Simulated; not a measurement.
# Se4Cu2Al2, PBE: a self-consistent calculation at fixed positions

Program: an electronic-structure code (development build), plane waves with its own PAW datasets. The cell is strained, with displaced atoms. It was generated, and needn't be a real material.

## Input

Lengths are in Å, energies in eV and positions fractional. Keys for the starting density, mixing and convergence are left out.

```yaml
crystal:
  lattice:
    - [-0.057686, 5.84165, 0.037169]
    - [5.564787, -0.057686, -0.160242]
    - [2.909343, 2.855845, -5.36139]
  atoms:
    - { symbol: Se, position: [0.366421, 0.433984, 0.743112] }
    - { symbol: Se, position: [0.60972, 0.109969, 0.247797] }
    - { symbol: Se, position: [0.852185, 0.887578, 0.737111] }
    - { symbol: Se, position: [0.14155, 0.635821, 0.224161] }
    - { symbol: Cu, position: [0.007681, 0.000519, 0.011234] }
    - { symbol: Cu, position: [0.744071, 0.258822, 0.493403] }
    - { symbol: Al, position: [0.492374, 0.501355, 0.982146] }
    - { symbol: Al, position: [0.236994, 0.752174, 0.513077] }
kpoints:
  mp_grid: { grid: [4, 4, 4], shift: [0.0, 0.5, 0.5] }
magnetization:
  spin_polarized: false
scf:
  occupations: { method: fermi_dirac, width: 0.0399 }
  lower_state_search: "off"
hamiltonian:
  pseudopotentials: { kind: paw }
  xc: pbe
basis:
  ecutwfc: 420
```

## Result

- Free energy: -36205.4206 eV per cell, -4525.6776 eV per atom (its zero depends on the PAW datasets)
- Energy extrapolated to zero smearing: -36205.4206 eV per cell
- Valence electrons: 108
- k-points at the start of the run: 32
- Spin: not polarised

Electrons near each atom are the smooth valence density's integral over a sphere (radii in Å: Se 1.40, Cu 1.40, Al 1.40). The spheres may overlap, only waves up to 11 Å⁻¹ are summed, and the values aren't ionic charges.

| Atom | Electrons |
|---|---|
| Se 1 | 15.43 |
| Se 2 | 15.22 |
| Se 3 | 15.25 |
| Se 4 | 15.25 |
| Cu 5 | 18.54 |
| Cu 6 | 18.55 |
| Al 7 | 2.48 |
| Al 8 | 2.45 |

Long-wave Fourier components of the smooth valence density, as the integral over the cell of the density times exp(-iG·r), in electrons:

| h k l | d, Å | Re | Im |
|---|---|---|---|
| 0 0 1 | 5.293 | 0.69 | -1.51 |
| 1 0 0 | 5.141 | 12.1 | 13.5 |
| 1 0 1 | 5.087 | 15.2 | -18.7 |
| 0 1 1 | 5.042 | 12.0 | 11.4 |
| 0 1 0 | 4.807 | 14.0 | -10.5 |
| 1 -1 0 | 4.066 | -1.38 | 6.27 |
| 1 1 1 | 3.987 | 0.20 | 1.88 |
| 1 -1 -1 | 3.307 | 35.2 | -44.0 |
| 1 1 2 | 3.236 | 35.1 | -46.6 |
| 1 -1 1 | 3.148 | 20.6 | 43.5 |
| 1 1 0 | 3.135 | 33.3 | 42.9 |
| 0 1 2 | 3.060 | 18.0 | -18.4 |
| 1 0 -1 | 3.037 | 16.9 | -16.4 |
| 1 0 2 | 3.004 | 13.1 | 9.39 |

This state isn't known to be the ground state.
